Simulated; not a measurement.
# Cu4GePb, r2SCAN: a self-consistent calculation at fixed positions

Program: an electronic-structure code (development build), plane waves with its own PAW datasets. The cell is a known structure type with other elements put in, at an estimated volume. It was generated, and needn't be a real material.

## Input

Lengths are in Å, energies in eV and positions fractional. Keys for the starting density, mixing and convergence are left out.

```yaml
crystal:
  lattice:
    - [0.0, 3.544073, 3.544073]
    - [3.544073, 0.0, 3.544073]
    - [3.544073, 3.544073, 0.0]
  atoms:
    - { symbol: Cu, position: [0.6254, 0.6254, 0.6254] }
    - { symbol: Cu, position: [0.1238, 0.6254, 0.6254] }
    - { symbol: Cu, position: [0.6254, 0.6254, 0.1238] }
    - { symbol: Cu, position: [0.6254, 0.1238, 0.6254] }
    - { symbol: Ge, position: [0.0, 0.0, 0.0] }
    - { symbol: Pb, position: [0.25, 0.25, 0.25] }
kpoints:
  mp_grid: { grid: [5, 5, 5], shift: [0.0, 0.0, 0.0] }
magnetization:
  spin_polarized: false
scf:
  occupations: { method: fermi_dirac }
  lower_state_search: "off"
hamiltonian:
  pseudopotentials: { kind: paw }
  xc: r2scan
basis:
  ecutwfc: 500
```

## Result

- Free energy: -42747.3211 eV per cell, -7124.5535 eV per atom (its zero depends on the PAW datasets)
- Energy extrapolated to zero smearing: -42747.2863 eV per cell
- Valence electrons: 104
- k-points at the start of the run: 10
- Spin: not polarised

Electrons near each atom are the smooth valence density's integral over a sphere (radii in Å: Cu 1.40, Ge 1.40, Pb 1.40). The spheres may overlap, only waves up to 11 Å⁻¹ are summed, and the values aren't ionic charges.

| Atom | Electrons |
|---|---|
| Cu 1 | 18.66 |
| Cu 2 | 18.66 |
| Cu 3 | 18.66 |
| Cu 4 | 18.66 |
| Ge 5 | 12.58 |
| Pb 6 | 11.99 |

Long-wave Fourier components of the smooth valence density, as its integral over the cell times exp(-iG·r), in electrons:

| h k l | d, Å | Re | Im |
|---|---|---|---|
| 0 1 0 | 4.092 | -11.7 | 13.6 |
| 1 0 0 | 4.092 | -11.7 | 13.6 |
| 0 0 1 | 4.092 | -11.7 | 13.6 |
| 1 1 1 | 4.092 | -11.7 | -13.6 |
| 1 1 0 | 3.544 | 1.48 | 0.00 |
| 0 1 1 | 3.544 | 1.48 | 0.00 |
| 1 0 1 | 3.544 | 1.48 | 0.00 |
| 1 -1 0 | 2.506 | 14.7 | 0.00 |
| 0 1 -1 | 2.506 | 14.7 | 0.00 |
| 1 0 -1 | 2.506 | 14.7 | 0.00 |
| 1 2 1 | 2.506 | 14.7 | 0.00 |
| 2 1 1 | 2.506 | 14.7 | 0.00 |
| 1 1 2 | 2.506 | 14.7 | 0.00 |
| 0 2 1 | 2.137 | 24.6 | 21.6 |

This state isn't known to be the ground state.
